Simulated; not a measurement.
# TeF3, a composed functional: a self-consistent calculation at fixed positions

Program: an electronic-structure code (development build), plane waves with its own PAW datasets. The system is an isolated atom, molecule or cluster in a periodic box.

## Input

Lengths are in Å, energies in eV and positions fractional. Keys for the starting density, mixing and convergence are left out.

```yaml
crystal:
  lattice:
    - [10.268697, 0.0, 0.0]
    - [0.0, 10.622602, 0.0]
    - [0.0, 0.0, 8.758472]
  atoms:
    - { symbol: Te, position: [0.487179237, 0.537818216, 0.498501121], spin: 1.0 }
    - { symbol: F, position: [0.349928486, 0.642500516, 0.563813827] }
    - { symbol: F, position: [0.650071514, 0.611169688, 0.436186173] }
    - { symbol: F, position: [0.468721074, 0.357499484, 0.504842228] }
kpoints:
  mp_grid: { grid: [1, 1, 1], shift: [0.0, 0.0, 0.0] }
magnetization:
  spin_polarized: true
scf:
  occupations: { method: fermi_dirac, width: 0.0131 }
hamiltonian:
  pseudopotentials: { kind: paw }
  xc: { exchange: r2scan, correlation: pbe }
basis:
  ecutwfc: 500
```

## Result

- Free energy: -9420.8319 eV per cell, -2355.2080 eV per atom (its zero depends on the PAW datasets)
- Energy extrapolated to zero smearing: -9420.8319 eV per cell
- Valence electrons: 37
- k-points at the start of the run: 1
- Spin: collinear
- Total spin moment of the cell: about 1.0 μB

Electrons near each atom are the smooth valence density's integral over a sphere (radii in Å: Te 1.40, F 0.96). The spheres may overlap, only waves up to 11 Å⁻¹ are summed, and the values aren't ionic charges. The spin moments are the program's own, from other spheres that don't overlap.

| Atom | Electrons | Spin moment, μB |
|---|---|---|
| Te 1 | 14.39 | 0.11 |
| F 2 | 6.77 | 0.07 |
| F 3 | 6.75 | 0.07 |
| F 4 | 6.75 | 0.07 |

Long-wave Fourier components of the smooth valence density, as its integral over the cell times exp(-iG·r), in electrons:

| h k l | d, Å | Re | Im |
|---|---|---|---|
| 0 1 0 | 10.623 | -28.4 | 7.97 |
| 1 0 0 | 10.269 | -29.7 | -2.53 |
| 0 0 1 | 8.758 | -34.1 | 0.06 |
| 1 1 0 | 7.383 | 23.2 | -2.57 |
| 1 -1 0 | 7.383 | 23.3 | 4.81 |
| 0 1 1 | 6.758 | 26.0 | -6.42 |
| 0 1 -1 | 6.758 | 26.3 | -7.19 |
| 1 0 1 | 6.664 | 31.9 | 2.34 |
| 1 0 -1 | 6.664 | 23.2 | 2.48 |
| 1 1 1 | 5.645 | -24.4 | 4.68 |
| 1 1 -1 | 5.645 | -18.6 | -0.85 |
| 1 -1 1 | 5.645 | -24.6 | -7.34 |
| 1 -1 -1 | 5.645 | -18.8 | -0.94 |
| 0 2 0 | 5.311 | 9.50 | -12.4 |

This state isn't known to be the ground state.
